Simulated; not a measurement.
# O4Na2Cu2, r2SCAN: a self-consistent calculation at fixed positions

Program: an electronic-structure code (development build), plane waves with its own PAW datasets. The cell is a known structure type with other elements put in, at an estimated volume. It was generated, and needn't be a real material.

## Input

Lengths are in Å, energies in eV and positions fractional. Keys for the starting density, mixing and convergence are left out.

```yaml
crystal:
  lattice:
    - [0.0, 2.88473158, 0.0]
    - [5.67868341, -2.88473057, 0.0]
    - [-0.57467692, 1.44236528, -5.36120195]
  atoms:
    - { symbol: O, position: [0.278, 0.3805, 0.205] }
    - { symbol: O, position: [0.278, 0.8805, 0.205] }
    - { symbol: O, position: [0.722, 0.1195, 0.795] }
    - { symbol: O, position: [0.722, 0.6195, 0.795] }
    - { symbol: Na, position: [0.5, 0.25, 0.5] }
    - { symbol: Na, position: [0.5, 0.75, 0.5] }
    - { symbol: Cu, position: [0.0, 0.0, 0.0] }
    - { symbol: Cu, position: [0.0, 0.5, 0.0] }
kpoints:
  mp_grid: { grid: [7, 3, 4], shift: [0.0, 0.5, 0.5] }
magnetization:
  spin_polarized: true
scf:
  occupations: { method: fermi_dirac }
hamiltonian:
  pseudopotentials: { kind: paw }
  xc: r2scan
basis:
  ecutwfc: 500
```

## Result

- Free energy: -18511.8865 eV per cell, -2313.9858 eV per atom (its zero depends on the PAW datasets)
- Energy extrapolated to zero smearing: -18511.8518 eV per cell
- Valence electrons: 80
- k-points at the start of the run: 42
- Spin: collinear
- Total spin moment of the cell: about 3.6 μB

Electrons near each atom are the smooth valence density's integral over a sphere (radii in Å: O 0.95, Na 1.40, Cu 1.40). The spheres may overlap, only waves up to 11 Å⁻¹ are summed, and the values aren't ionic charges. The spin moments are the program's own, from other spheres that don't overlap.

| Atom | Electrons | Spin moment, μB |
|---|---|---|
| O 1 | 5.62 | 0.45 |
| O 2 | 5.62 | 0.45 |
| O 3 | 5.62 | 0.45 |
| O 4 | 5.62 | 0.45 |
| Na 5 | 8.54 | 0.01 |
| Na 6 | 8.54 | 0.01 |
| Cu 7 | 18.85 | 0.89 |
| Cu 8 | 18.85 | 0.89 |

Long-wave Fourier components of the smooth valence density, as its integral over the cell times exp(-iG·r), in electrons:

| h k l | d, Å | Re | Im |
|---|---|---|---|
| 0 0 1 | 5.361 | 24.5 | 0.00 |
| 0 2 0 | 2.823 | 16.1 | 0.00 |
| 0 0 2 | 2.681 | 25.9 | 0.00 |
| 0 2 -1 | 2.616 | 24.2 | 0.00 |
| 1 0 0 | 2.526 | 11.3 | 0.00 |
| 1 -2 1 | 2.526 | 11.3 | 0.00 |
| 1 0 1 | 2.471 | 23.0 | 0.00 |
| 1 -2 0 | 2.471 | 23.0 | 0.00 |
| 0 2 1 | 2.395 | 52.2 | 0.00 |
| 1 0 -1 | 2.136 | 46.8 | 0.00 |
| 1 -2 2 | 2.136 | 46.8 | 0.00 |
| 0 2 -2 | 2.056 | 4.99 | 0.00 |
| 1 -2 -1 | 2.040 | 7.56 | 0.00 |
| 1 0 2 | 2.040 | 7.56 | 0.00 |

This state isn't known to be the ground state.
